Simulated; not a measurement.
# Ba2YCo3I7, r2SCAN: a self-consistent calculation at fixed positions

Program: an electronic-structure code (development build), plane waves with its own PAW datasets. The cell is a known structure type with other elements put in, at an estimated volume. It was generated, and needn't be a real material.

## Input

Lengths are in Å, energies in eV and positions fractional. Keys for the starting density, mixing and convergence are left out.

```yaml
crystal:
  lattice:
    - [5.00608224, 0.0, 0.0]
    - [0.0, 5.09470116, 0.0]
    - [0.0, 0.0, 15.27241816]
  atoms:
    - { symbol: Ba, position: [0.5, 0.5, 0.1827] }
    - { symbol: Ba, position: [0.5, 0.5, 0.8173] }
    - { symbol: "Y", position: [0.5, 0.5, 0.5] }
    - { symbol: Co, position: [0.0, 0.0, 0.0] }
    - { symbol: Co, position: [0.0, 0.0, 0.3547] }
    - { symbol: Co, position: [0.0, 0.0, 0.6453] }
    - { symbol: I, position: [0.0, 0.0, 0.159] }
    - { symbol: I, position: [0.0, 0.0, 0.841] }
    - { symbol: I, position: [0.5, 0.0, 0.3771] }
    - { symbol: I, position: [0.5, 0.0, 0.6229] }
    - { symbol: I, position: [0.0, 0.5, 0.3773] }
    - { symbol: I, position: [0.0, 0.5, 0.6227] }
    - { symbol: I, position: [0.0, 0.5, 0.0] }
kpoints:
  mp_grid: { grid: [4, 4, 2], shift: [0.0, 0.0, 0.0] }
magnetization:
  spin_polarized: false
scf:
  occupations: { method: fermi_dirac, width: 0.0106 }
  lower_state_search: "off"
hamiltonian:
  pseudopotentials: { kind: paw }
  xc: r2scan
basis:
  ecutwfc: 500
```

## Result

- Free energy: -83884.6414 eV per cell, -6452.6647 eV per atom (its zero depends on the PAW datasets)
- Energy extrapolated to zero smearing: -83884.6404 eV per cell
- Valence electrons: 201
- k-points at the start of the run: 18
- Spin: not polarised

Electrons near each atom are the smooth valence density's integral over a sphere (radii in Å: Ba 1.40, Y 1.40, Co 1.39, I 1.40). The spheres may overlap, only waves up to 11 Å⁻¹ are summed, and the values aren't ionic charges.

| Atom | Electrons |
|---|---|
| Ba 1 | 7.29 |
| Ba 2 | 7.29 |
| Y 3 | 8.81 |
| Co 4 | 16.84 |
| Co 5 | 16.70 |
| Co 6 | 16.70 |
| I 7 | 15.22 |
| I 8 | 15.22 |
| I 9 | 15.27 |
| I 10 | 15.27 |
| I 11 | 15.26 |
| I 12 | 15.26 |
| I 13 | 15.24 |

Long-wave Fourier components of the smooth valence density, as its integral over the cell times exp(-iG·r), in electrons:

| h k l | d, Å | Re | Im |
|---|---|---|---|
| 0 0 1 | 15.272 | -19.6 | 0.00 |
| 0 0 2 | 7.636 | 11.2 | 0.00 |
| 0 1 0 | 5.095 | 39.0 | 0.00 |
| 0 0 3 | 5.091 | 47.1 | 0.00 |
| 1 0 0 | 5.006 | 66.5 | 0.00 |
| 0 1 1 | 4.833 | 0.57 | 0.00 |
| 0 1 -1 | 4.833 | 0.57 | 0.00 |
| 1 0 1 | 4.757 | 27.5 | 0.00 |
| 1 0 -1 | 4.757 | 27.5 | 0.00 |
| 0 1 2 | 4.238 | -16.2 | 0.00 |
| 0 1 -2 | 4.238 | -16.2 | 0.00 |
| 1 0 2 | 4.187 | 9.36 | 0.00 |
| 1 0 -2 | 4.187 | 9.36 | 0.00 |
| 0 0 4 | 3.818 | -56.9 | 0.00 |

This state isn't known to be the ground state.
